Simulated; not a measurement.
# Zr2Bi4, a composed functional +U: a self-consistent calculation at fixed positions

Program: an electronic-structure code (development build), plane waves with its own PAW datasets. The cell is a known structure type with other elements put in, at an estimated volume. It was generated, and needn't be a real material.

## Input

Lengths are in Å, energies in eV and positions fractional. Keys for the starting density, mixing and convergence are left out.

```yaml
crystal:
  lattice:
    - [0.0, 4.570758, 4.570758]
    - [4.570758, 0.0, 4.570758]
    - [4.570758, 4.570758, 0.0]
  atoms:
    - { symbol: Zr, position: [0.0, 0.0, 0.0] }
    - { symbol: Zr, position: [0.25, 0.25, 0.25] }
    - { symbol: Bi, position: [0.625, 0.625, 0.625] }
    - { symbol: Bi, position: [0.125, 0.625, 0.625] }
    - { symbol: Bi, position: [0.625, 0.625, 0.125] }
    - { symbol: Bi, position: [0.625, 0.125, 0.625] }
kpoints:
  mp_grid: { grid: [4, 4, 4], shift: [0.0, 0.0, 0.0] }
magnetization:
  spin_polarized: false
scf:
  occupations: { method: fermi_dirac }
  lower_state_search: "off"
hamiltonian:
  pseudopotentials: { kind: paw }
  xc: { exchange: slater, correlation: pbe }
  hubbard:
    projectors: all-electron-ortho-atomic
    sites: [{ species: Zr, l: d, u_eff: 3.24 }]
basis:
  ecutwfc: 420
```

## Result

- Free energy: -56007.1154 eV per cell, -9334.5192 eV per atom (its zero depends on the PAW datasets)
- Energy extrapolated to zero smearing: -56007.0473 eV per cell
- Valence electrons: 84
- k-points at the start of the run: 8
- Spin: not polarised

Electrons near each atom are the smooth valence density's integral over a sphere (radii in Å: Zr 1.40, Bi 1.40). The spheres may overlap, only waves up to 11 Å⁻¹ are summed, and the values aren't ionic charges.

| Atom | Electrons |
|---|---|
| Zr 1 | 9.54 |
| Zr 2 | 9.54 |
| Bi 3 | 12.79 |
| Bi 4 | 12.79 |
| Bi 5 | 12.79 |
| Bi 6 | 12.79 |

Eigenvalues of the Hubbard occupation matrices (for one spin):

- Zr 1 4d: 0.12 0.12 0.36 0.36 0.36
- Zr 2 4d: 0.12 0.12 0.36 0.36 0.36

Long-wave Fourier components of the smooth valence density, as its integral over the cell times exp(-iG·r), in electrons:

| h k l | d, Å | Re | Im |
|---|---|---|---|
| 0 0 1 | 5.278 | -7.68 | 7.68 |
| 0 1 0 | 5.278 | -7.68 | 7.68 |
| 1 0 0 | 5.278 | -7.68 | 7.68 |
| 1 1 1 | 5.278 | -7.68 | -7.68 |
| 0 1 -1 | 3.232 | 12.4 | 0.00 |
| 1 0 -1 | 3.232 | 12.4 | 0.00 |
| 1 1 2 | 3.232 | 12.4 | 0.00 |
| 1 2 1 | 3.232 | 12.4 | 0.00 |
| 1 -1 0 | 3.232 | 12.4 | 0.00 |
| 2 1 1 | 3.232 | 12.4 | 0.00 |
| 0 1 2 | 2.756 | 15.2 | 15.2 |
| 0 2 1 | 2.756 | 15.2 | 15.2 |
| 1 0 2 | 2.756 | 15.2 | 15.2 |
| 1 1 -1 | 2.756 | 15.2 | -15.2 |

This state isn't known to be the ground state.
